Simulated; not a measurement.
# ZrK2B2O5, r2SCAN +U: a self-consistent calculation at fixed positions

Program: an electronic-structure code (development build), plane waves with its own PAW datasets. The cell is a crystal's, with a point defect. It was generated, and needn't be a real material.

## Input

Lengths are in Å, energies in eV and positions fractional. Keys for the starting density, mixing and convergence are left out.

```yaml
crystal:
  lattice:
    - [2.625009, 4.610768, -0.035114]
    - [-2.581473, 4.585633, -0.01406]
    - [-0.037783, -3.096847, 5.790309]
  atoms:
    - { symbol: Zr, position: [0.003302, 0.008219, 0.001826] }
    - { symbol: K, position: [0.197034, 0.195806, 0.618991] }
    - { symbol: K, position: [0.779467, 0.797049, 0.362564] }
    - { symbol: B, position: [0.413233, 0.402341, 0.212989] }
    - { symbol: B, position: [0.593759, 0.59327, 0.788145] }
    - { symbol: O, position: [0.260183, 0.255083, 0.215741] }
    - { symbol: O, position: [0.253103, 0.711355, 0.213324] }
    - { symbol: O, position: [0.301841, 0.733546, 0.789334] }
    - { symbol: O, position: [0.748933, 0.747316, 0.791414] }
    - { symbol: O, position: [0.738988, 0.286508, 0.777279] }
kpoints:
  mp_grid: { grid: [4, 4, 3], shift: [0.0, 0.0, 0.5] }
magnetization:
  spin_polarized: false
scf:
  occupations: { method: fermi_dirac, width: 0.0258 }
  lower_state_search: "off"
hamiltonian:
  pseudopotentials: { kind: paw }
  xc: r2scan
  hubbard:
    projectors: all-electron-ortho-atomic
    sites: [{ species: Zr, l: d, u_eff: 1.82 }]
basis:
  ecutwfc: 500
```

## Result

- Free energy: -10445.8777 eV per cell, -1044.5878 eV per atom (its zero depends on the PAW datasets)
- Energy extrapolated to zero smearing: -10445.8777 eV per cell
- Valence electrons: 66
- k-points at the start of the run: 26
- Spin: not polarised

Electrons near each atom are the smooth valence density's integral over a sphere (radii in Å: Zr 1.40, K 1.40, B 1.15, O 0.95). The spheres may overlap, only waves up to 11 Å⁻¹ are summed, and the values aren't ionic charges.

| Atom | Electrons |
|---|---|
| Zr 1 | 10.18 |
| K 2 | 7.88 |
| K 3 | 7.88 |
| B 4 | 4.15 |
| B 5 | 5.39 |
| O 6 | 5.91 |
| O 7 | 5.91 |
| O 8 | 5.97 |
| O 9 | 5.90 |
| O 10 | 5.95 |

Eigenvalues of the Hubbard occupation matrices (for one spin):

- Zr 1 4d: 0.13 0.15 0.18 0.27 0.30

Long-wave Fourier components of the smooth valence density, as its integral over the cell times exp(-iG·r), in electrons:

| h k l | d, Å | Re | Im |
|---|---|---|---|
| 0 0 1 | 5.774 | 6.53 | 4.68 |
| 1 1 -1 | 4.456 | 4.66 | -5.46 |
| 1 0 0 | 4.387 | 5.57 | -4.75 |
| 0 1 0 | 4.368 | 5.77 | 4.73 |
| 1 0 -1 | 4.048 | 12.5 | -0.10 |
| 1 1 0 | 4.043 | 3.51 | -1.90 |
| 0 1 -1 | 3.999 | 2.18 | 2.19 |
| 1 1 -2 | 3.169 | 4.48 | -1.34 |
| 0 1 1 | 3.127 | 3.63 | 1.24 |
| 1 0 1 | 3.117 | -4.64 | -1.84 |
| 0 0 2 | 2.887 | -17.0 | 1.79 |
| 1 0 -2 | 2.772 | 23.5 | 3.60 |
| 1 1 1 | 2.753 | 20.0 | 4.94 |
| 0 1 -2 | 2.745 | 21.1 | -4.11 |

This state isn't known to be the ground state.
